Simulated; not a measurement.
# Ce2Sn2Pd2, r2SCAN: a self-consistent calculation at fixed positions

Program: an electronic-structure code (development build), plane waves with its own PAW datasets. The cell is a known structure type with other elements put in, at an estimated volume. It was generated, and needn't be a real material.

## Input

Lengths are in Å, energies in eV and positions fractional. Keys for the starting density, mixing and convergence are left out.

```yaml
crystal:
  lattice:
    - [2.35174, 4.073332, 0.0]
    - [-2.35174, 4.073332, 0.0]
    - [0.0, 0.0, 7.677609]
  atoms:
    - { symbol: Ce, position: [0.0, 0.0, 0.02326] }
    - { symbol: Ce, position: [0.0, 0.0, 0.52326] }
    - { symbol: Sn, position: [0.6667, 0.6666, 0.8014] }
    - { symbol: Sn, position: [0.3334, 0.3333, 0.3014] }
    - { symbol: Pd, position: [0.6667, 0.6666, 0.22] }
    - { symbol: Pd, position: [0.3334, 0.3333, 0.72] }
kpoints:
  mp_grid: { grid: [5, 5, 3], shift: [0.0, 0.0, 0.5] }
magnetization:
  spin_polarized: false
scf:
  occupations: { method: fermi_dirac }
  lower_state_search: standard
hamiltonian:
  pseudopotentials: { kind: paw }
  xc: r2scan
basis:
  ecutwfc: 500
```

## Result

- Free energy: -39233.2542 eV per cell, -6538.8757 eV per atom (its zero depends on the PAW datasets)
- Energy extrapolated to zero smearing: -39233.1033 eV per cell
- Valence electrons: 88
- k-points at the start of the run: 24
- Spin: not polarised

Electrons near each atom are the smooth valence density's integral over a sphere (radii in Å: Ce 1.40, Sn 1.40, Pd 1.40). The spheres may overlap, only waves up to 11 Å⁻¹ are summed, and the values aren't ionic charges.

| Atom | Electrons |
|---|---|
| Ce 1 | 9.24 |
| Ce 2 | 9.24 |
| Sn 3 | 12.39 |
| Sn 4 | 12.39 |
| Pd 5 | 17.30 |
| Pd 6 | 17.30 |

Long-wave Fourier components of the smooth valence density, as its integral over the cell times exp(-iG·r), in electrons:

| h k l | d, Å | Re | Im |
|---|---|---|---|
| 0 1 0 | 4.073 | -10.8 | -0.01 |
| 1 0 0 | 4.073 | -10.8 | 0.01 |
| 1 1 0 | 4.073 | -10.8 | 0.00 |
| 0 0 2 | 3.839 | -29.0 | -1.92 |
| 0 1 1 | 3.598 | 7.06 | 9.52 |
| 0 1 -1 | 3.598 | -7.07 | 9.52 |
| 1 0 1 | 3.598 | 7.07 | 9.52 |
| 1 0 -1 | 3.598 | -7.06 | 9.52 |
| 1 1 1 | 3.598 | -7.07 | -9.52 |
| 1 1 -1 | 3.598 | 7.07 | -9.52 |
| 0 1 2 | 2.794 | 23.9 | -2.87 |
| 0 1 -2 | 2.794 | 23.9 | 2.88 |
| 1 0 2 | 2.794 | 23.9 | -2.88 |
| 1 0 -2 | 2.794 | 23.9 | 2.87 |

This state isn't known to be the ground state.
